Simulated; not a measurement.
# Si3Mg6, PBE: a self-consistent calculation at fixed positions

Program: an electronic-structure code (development build), plane waves with its own PAW datasets. The cell is a slab in vacuum. It was generated, and needn't be a real material.

## Input

Lengths are in Å, energies in eV and positions fractional. Keys for the starting density, mixing and convergence are left out.

```yaml
crystal:
  lattice:
    - [4.537574, 0.0, 0.0]
    - [-0.042566, 4.5873, 0.0]
    - [0.0, 0.0, 25.24601614]
  atoms:
    - { symbol: Si, position: [0.335615, 0.614722, 0.40175273] }
    - { symbol: Si, position: [0.872339, 0.095528, 0.53096234] }
    - { symbol: Si, position: [0.325348, 0.620692, 0.66331322] }
    - { symbol: Mg, position: [0.392086, 0.103073, 0.33668679] }
    - { symbol: Mg, position: [0.88117, 0.636772, 0.46746315] }
    - { symbol: Mg, position: [0.326806, 0.098626, 0.59319674] }
    - { symbol: Mg, position: [0.873614, 0.602886, 0.33790671] }
    - { symbol: Mg, position: [0.391751, 0.076778, 0.46922747] }
    - { symbol: Mg, position: [0.809231, 0.602667, 0.58721099] }
kpoints:
  mp_grid: { grid: [4, 4, 1], shift: [0.5, 0.0, 0.0] }
magnetization:
  spin_polarized: false
scf:
  occupations: { method: cold, width: 0.1059 }
  lower_state_search: "off"
hamiltonian:
  pseudopotentials: { kind: paw }
  xc: pbe
efield:
  axis: 3
  dipole_correction: true
basis:
  ecutwfc: 420
```

## Result

- Free energy: -13447.3307 eV per cell, -1494.1479 eV per atom (its zero depends on the PAW datasets)
- Energy extrapolated to zero smearing: -13447.3303 eV per cell
- Valence electrons: 72
- k-points at the start of the run: 8
- Spin: not polarised

Electrons near each atom are the smooth valence density's integral over a sphere (radii in Å: Si 1.40, Mg 1.40). The spheres may overlap, only waves up to 11 Å⁻¹ are summed, and the values aren't ionic charges.

| Atom | Electrons |
|---|---|
| Si 1 | 3.24 |
| Si 2 | 3.33 |
| Si 3 | 2.77 |
| Mg 4 | 8.77 |
| Mg 5 | 8.94 |
| Mg 6 | 8.92 |
| Mg 7 | 8.80 |
| Mg 8 | 8.91 |
| Mg 9 | 8.89 |

Long-wave Fourier components of the smooth valence density, as its integral over the cell times exp(-iG·r), in electrons:

| h k l | d, Å | Re | Im |
|---|---|---|---|
| 0 0 1 | 25.246 | -55.6 | -8.33 |
| 0 0 2 | 12.623 | 20.2 | 6.05 |
| 0 0 3 | 8.415 | 7.05 | 5.34 |
| 0 0 4 | 6.311 | -11.3 | -13.2 |
| 0 0 5 | 5.049 | 0.52 | 6.36 |
| 0 1 0 | 4.587 | 0.69 | 4.33 |
| 1 0 0 | 4.537 | -2.39 | -0.83 |
| 0 1 1 | 4.513 | -1.08 | -3.43 |
| 0 1 -1 | 4.513 | -1.92 | -3.37 |
| 1 0 1 | 4.466 | 2.21 | -0.11 |
| 1 0 -1 | 4.466 | 0.14 | -0.34 |
| 0 1 2 | 4.311 | 1.48 | 0.65 |
| 0 1 -2 | 4.311 | 4.81 | 2.09 |
| 1 0 2 | 4.270 | 1.23 | 1.95 |

This state isn't known to be the ground state.
